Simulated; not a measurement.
# Cd6Dy2, a composed functional: a self-consistent calculation at fixed positions

Program: an electronic-structure code (development build), plane waves with its own PAW datasets. The cell is a known structure type with other elements put in, at an estimated volume. It was generated, and needn't be a real material.

## Input

Lengths are in Å, energies in eV and positions fractional. Keys for the starting density, mixing and convergence are left out.

```yaml
crystal:
  lattice:
    - [3.573743, 5.341747, 0.0]
    - [3.573743, -5.341747, 0.0]
    - [0.0, 0.0, -4.825031]
  atoms:
    - { symbol: Cd, position: [0.8249, 0.1751, 0.75] }
    - { symbol: Cd, position: [0.1751, 0.8249, 0.25] }
    - { symbol: Cd, position: [0.3079, 0.1179, 0.75] }
    - { symbol: Cd, position: [0.6921, 0.8821, 0.25] }
    - { symbol: Cd, position: [0.1179, 0.3079, 0.25] }
    - { symbol: Cd, position: [0.8821, 0.6921, 0.75] }
    - { symbol: Dy, position: [0.3679, 0.6321, 0.75] }
    - { symbol: Dy, position: [0.6321, 0.3679, 0.25] }
kpoints:
  mp_grid: { grid: [3, 3, 4], shift: [0.5, 0.5, 0.0] }
magnetization:
  spin_polarized: false
scf:
  occupations: { method: fermi_dirac, width: 0.1151 }
  lower_state_search: standard
hamiltonian:
  pseudopotentials: { kind: paw }
  xc: { exchange: r2scan, correlation: pbe }
basis:
  ecutwfc: 500
```

## Result

- Free energy: -70833.0572 eV per cell, -8854.1321 eV per atom (its zero depends on the PAW datasets)
- Energy extrapolated to zero smearing: -70832.6519 eV per cell
- Valence electrons: 160
- k-points at the start of the run: 19 (the crystal's symmetry wasn't imposed)
- Spin: not polarised

Electrons near each atom are the smooth valence density's integral over a sphere (radii in Å: Cd 1.40, Dy 1.40). The spheres may overlap, only waves up to 11 Å⁻¹ are summed, and the values aren't ionic charges.

| Atom | Electrons |
|---|---|
| Cd 1 | 18.79 |
| Cd 2 | 18.79 |
| Cd 3 | 18.82 |
| Cd 4 | 18.82 |
| Cd 5 | 18.82 |
| Cd 6 | 18.82 |
| Dy 7 | 17.80 |
| Dy 8 | 17.80 |

Long-wave Fourier components of the smooth valence density, as its integral over the cell times exp(-iG·r), in electrons:

| h k l | d, Å | Re | Im |
|---|---|---|---|
| 1 0 0 | 5.941 | 6.43 | 0.00 |
| 0 1 0 | 5.941 | 6.43 | 0.00 |
| 1 -1 0 | 5.342 | 2.16 | 0.00 |
| 0 1 1 | 3.745 | -1.95 | 0.00 |
| 0 1 -1 | 3.745 | 1.96 | 0.00 |
| 1 0 1 | 3.745 | 1.96 | 0.00 |
| 1 0 -1 | 3.745 | -1.95 | 0.00 |
| 1 -1 1 | 3.581 | 3.52 | 0.00 |
| 1 -1 -1 | 3.581 | -3.53 | 0.00 |
| 1 1 0 | 3.574 | 4.53 | 0.00 |
| 2 -1 0 | 3.187 | -9.77 | 0.00 |
| 1 -2 0 | 3.187 | -9.77 | 0.00 |
| 2 0 0 | 2.970 | -35.6 | 0.00 |
| 0 2 0 | 2.970 | -35.6 | 0.00 |

This state isn't known to be the ground state.
